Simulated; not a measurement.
# Ta4Te4Se4Ga, a composed functional: a self-consistent calculation at fixed positions

Program: an electronic-structure code (development build), plane waves with its own PAW datasets. The cell is a slab in vacuum. It was generated, and needn't be a real material.

## Input

Lengths are in Å, energies in eV and positions fractional. Keys for the starting density, mixing and convergence are left out.

```yaml
crystal:
  lattice:
    - [7.840797, 0.0, 0.0]
    - [3.858632, -6.828205, 0.0]
    - [0.0, 0.0, 21.77917882]
  atoms:
    - { symbol: Ta, position: [0.912924, 0.904126, 0.60971899] }
    - { symbol: Ta, position: [0.874377, 0.528581, 0.608966] }
    - { symbol: Ta, position: [0.778251, 0.761695, 0.48724342] }
    - { symbol: Ta, position: [0.495045, 0.887069, 0.6002936] }
    - { symbol: Te, position: [0.892803, 0.914695, 0.39107744] }
    - { symbol: Te, position: [0.912708, 0.438726, 0.39703028] }
    - { symbol: Te, position: [0.122513, 0.088165, 0.56021105] }
    - { symbol: Te, position: [0.42469, 0.941676, 0.39028101] }
    - { symbol: Se, position: [0.57224, 0.582074, 0.54592989] }
    - { symbol: Se, position: [0.578202, 0.094413, 0.55178619] }
    - { symbol: Se, position: [0.44657, 0.420776, 0.40817401] }
    - { symbol: Se, position: [0.16356, 0.566786, 0.54475077] }
    - { symbol: Ga, position: [0.105756, 0.097281, 0.4414211] }
kpoints:
  mp_grid: { grid: [3, 3, 1], shift: [0.5, 0.5, 0.0] }
magnetization:
  spin_polarized: false
scf:
  occupations: { method: cold, width: 0.1265 }
  lower_state_search: "off"
hamiltonian:
  pseudopotentials: { kind: paw }
  xc: { exchange: { pbe: 0.28, b88: 0.72 }, correlation: pbe }
efield:
  axis: 3
  dipole_correction: true
basis:
  ecutwfc: 420
```

## Result

- Free energy: -93506.0803 eV per cell, -7192.7754 eV per atom (its zero depends on the PAW datasets)
- Energy extrapolated to zero smearing: -93506.0833 eV per cell
- Valence electrons: 193
- k-points at the start of the run: 5
- Spin: not polarised

Electrons near each atom are the smooth valence density's integral over a sphere (radii in Å: Ta 1.40, Te 1.40, Se 1.40, Ga 1.40). The spheres may overlap, only waves up to 11 Å⁻¹ are summed, and the values aren't ionic charges.

| Atom | Electrons |
|---|---|
| Ta 1 | 10.88 |
| Ta 2 | 10.94 |
| Ta 3 | 10.89 |
| Ta 4 | 11.34 |
| Te 5 | 13.99 |
| Te 6 | 14.03 |
| Te 7 | 14.27 |
| Te 8 | 14.04 |
| Se 9 | 15.07 |
| Se 10 | 15.29 |
| Se 11 | 14.53 |
| Se 12 | 14.84 |
| Ga 13 | 12.13 |

Long-wave Fourier components of the smooth valence density, as its integral over the cell times exp(-iG·r), in electrons:

| h k l | d, Å | Re | Im |
|---|---|---|---|
| 0 0 1 | 21.779 | -165 | -0.41 |
| 0 0 2 | 10.890 | 95.7 | -2.91 |
| 0 0 3 | 7.260 | -15.2 | 11.7 |
| 0 1 0 | 6.828 | 14.4 | 17.6 |
| 1 0 0 | 6.826 | 5.67 | 12.9 |
| 1 1 0 | 6.773 | -20.0 | -8.20 |
| 0 1 1 | 6.516 | -19.7 | -14.1 |
| 0 1 -1 | 6.516 | -2.10 | -14.4 |
| 1 0 1 | 6.514 | -7.52 | -9.21 |
| 1 0 -1 | 6.514 | 0.36 | -9.65 |
| 1 1 1 | 6.468 | 15.5 | 1.93 |
| 1 1 -1 | 6.468 | 17.1 | 11.4 |
| 0 1 2 | 5.785 | 16.5 | 5.87 |
| 0 1 -2 | 5.785 | -11.6 | 7.07 |

This state isn't known to be the ground state.
